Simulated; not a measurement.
# Mn2Sr2S2O2, a composed functional: a self-consistent calculation at fixed positions

Program: an electronic-structure code (development build), plane waves with its own PAW datasets. The cell is a known structure type with other elements put in, then strained and with its atoms displaced. It was generated, and needn't be a real material.

## Input

Lengths are in Å, energies in eV and positions fractional. Keys for the starting density, mixing and convergence are left out.

```yaml
crystal:
  lattice:
    - [1.946204, 3.248765, -0.047681]
    - [-1.960206, 3.25685, -0.011524]
    - [-0.10937, -0.103397, 11.330529]
  atoms:
    - { symbol: Mn, position: [0.92712, 0.043829, 0.438579] }
    - { symbol: Mn, position: [0.995322, 0.993608, 0.939687] }
    - { symbol: Sr, position: [0.331158, 0.280504, 0.711106] }
    - { symbol: Sr, position: [0.671488, 0.662143, 0.207354] }
    - { symbol: S, position: [0.632465, 0.674741, 0.543229] }
    - { symbol: S, position: [0.33406, 0.326472, 0.023893] }
    - { symbol: O, position: [0.015019, 0.994552, 0.263454] }
    - { symbol: O, position: [0.050453, 0.945825, 0.788571] }
kpoints:
  mp_grid: { grid: [5, 5, 2], shift: [0.0, 0.0, 0.0] }
magnetization:
  spin_polarized: false
scf:
  occupations: { method: cold, width: 0.0999 }
  lower_state_search: "off"
hamiltonian:
  pseudopotentials: { kind: paw }
  xc: { exchange: r2scan, correlation: pbe }
basis:
  ecutwfc: 500
```

## Result

- Free energy: -17870.5822 eV per cell, -2233.8228 eV per atom (its zero depends on the PAW datasets)
- Energy extrapolated to zero smearing: -17870.5798 eV per cell
- Valence electrons: 74
- k-points at the start of the run: 26
- Spin: not polarised

Electrons near each atom are the smooth valence density's integral over a sphere (radii in Å: Mn 1.40, Sr 1.40, S 1.32, O 0.95). The spheres may overlap, only waves up to 11 Å⁻¹ are summed, and the values aren't ionic charges.

| Atom | Electrons |
|---|---|
| Mn 1 | 14.25 |
| Mn 2 | 15.00 |
| Sr 3 | 8.22 |
| Sr 4 | 8.26 |
| S 5 | 5.44 |
| S 6 | 5.46 |
| O 7 | 5.74 |
| O 8 | 5.82 |

Long-wave Fourier components of the smooth valence density, as its integral over the cell times exp(-iG·r), in electrons:

| h k l | d, Å | Re | Im |
|---|---|---|---|
| 0 0 1 | 11.328 | 1.29 | 0.45 |
| 0 0 2 | 5.664 | 4.03 | 10.4 |
| 0 0 3 | 3.776 | -1.44 | 1.93 |
| 0 1 0 | 3.355 | 24.4 | -1.39 |
| 1 0 0 | 3.342 | 21.6 | 2.87 |
| 1 1 0 | 3.252 | 21.9 | 1.10 |
| 1 0 -1 | 3.228 | -8.23 | -6.45 |
| 0 1 1 | 3.223 | 5.81 | 1.78 |
| 0 1 -1 | 3.211 | -4.72 | -0.46 |
| 1 0 1 | 3.183 | 12.3 | -7.24 |
| 1 1 -1 | 3.141 | 6.70 | 3.49 |
| 1 1 1 | 3.111 | -5.45 | 0.52 |
| 1 0 -2 | 2.911 | 8.96 | -14.7 |
| 0 1 2 | 2.895 | 8.24 | 16.2 |

This state isn't known to be the ground state.
